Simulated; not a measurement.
# RbCd4Sb3, r2SCAN: a self-consistent calculation at fixed positions

Program: an electronic-structure code (development build), plane waves with its own PAW datasets. The cell is a known structure type with other elements put in, at an estimated volume. It was generated, and needn't be a real material.

## Input

Lengths are in Å, energies in eV and positions fractional. Keys for the starting density, mixing and convergence are left out.

```yaml
crystal:
  lattice:
    - [4.600116, 0.0, 0.0]
    - [-2.300058, 3.983821, 0.0]
    - [-2.300058, 1.32794, 12.659088]
  atoms:
    - { symbol: Rb, position: [0.5, 0.5, 0.5] }
    - { symbol: Cd, position: [0.08647, 0.91353, 0.25941] }
    - { symbol: Cd, position: [0.91353, 0.08647, 0.74059] }
    - { symbol: Cd, position: [0.30242, 0.69758, 0.90726] }
    - { symbol: Cd, position: [0.69758, 0.30242, 0.09274] }
    - { symbol: Sb, position: [0.231, 0.769, 0.693] }
    - { symbol: Sb, position: [0.769, 0.231, 0.307] }
    - { symbol: Sb, position: [0.0, 0.0, 0.0] }
kpoints:
  mp_grid: { grid: [5, 5, 2], shift: [0.5, 0.5, 0.5] }
magnetization:
  spin_polarized: false
scf:
  occupations: { method: fermi_dirac }
  lower_state_search: "off"
hamiltonian:
  pseudopotentials: { kind: paw }
  xc: r2scan
basis:
  ecutwfc: 500
```

## Result

- Free energy: -55849.8860 eV per cell, -6981.2357 eV per atom (its zero depends on the PAW datasets)
- Energy extrapolated to zero smearing: -55849.8798 eV per cell
- Valence electrons: 134
- k-points at the start of the run: 15
- Spin: not polarised

Electrons near each atom are the smooth valence density's integral over a sphere (radii in Å: Rb 1.40, Cd 1.40, Sb 1.40). The spheres may overlap, only waves up to 11 Å⁻¹ are summed, and the values aren't ionic charges.

| Atom | Electrons |
|---|---|
| Rb 1 | 7.48 |
| Cd 2 | 18.83 |
| Cd 3 | 18.83 |
| Cd 4 | 18.75 |
| Cd 5 | 18.75 |
| Sb 6 | 13.31 |
| Sb 7 | 13.31 |
| Sb 8 | 13.24 |

Long-wave Fourier components of the smooth valence density, as its integral over the cell times exp(-iG·r), in electrons:

| h k l | d, Å | Re | Im |
|---|---|---|---|
| 0 0 1 | 12.659 | 26.0 | 0.00 |
| 0 0 2 | 6.330 | -21.2 | 0.00 |
| 0 0 3 | 4.220 | 25.4 | 0.00 |
| 0 1 0 | 3.962 | 24.6 | 0.00 |
| 1 -1 -1 | 3.962 | 24.6 | 0.00 |
| 1 0 0 | 3.962 | 24.6 | 0.00 |
| 0 1 1 | 3.899 | -14.8 | 0.00 |
| 1 -1 0 | 3.899 | -14.8 | 0.00 |
| 1 0 -1 | 3.899 | -14.8 | 0.00 |
| 0 1 -1 | 3.674 | 24.4 | 0.00 |
| 1 -1 -2 | 3.674 | 24.4 | 0.00 |
| 1 0 1 | 3.674 | 24.4 | 0.00 |
| 0 1 2 | 3.528 | -40.0 | 0.00 |
| 1 -1 1 | 3.528 | -40.0 | 0.00 |

This state isn't known to be the ground state.
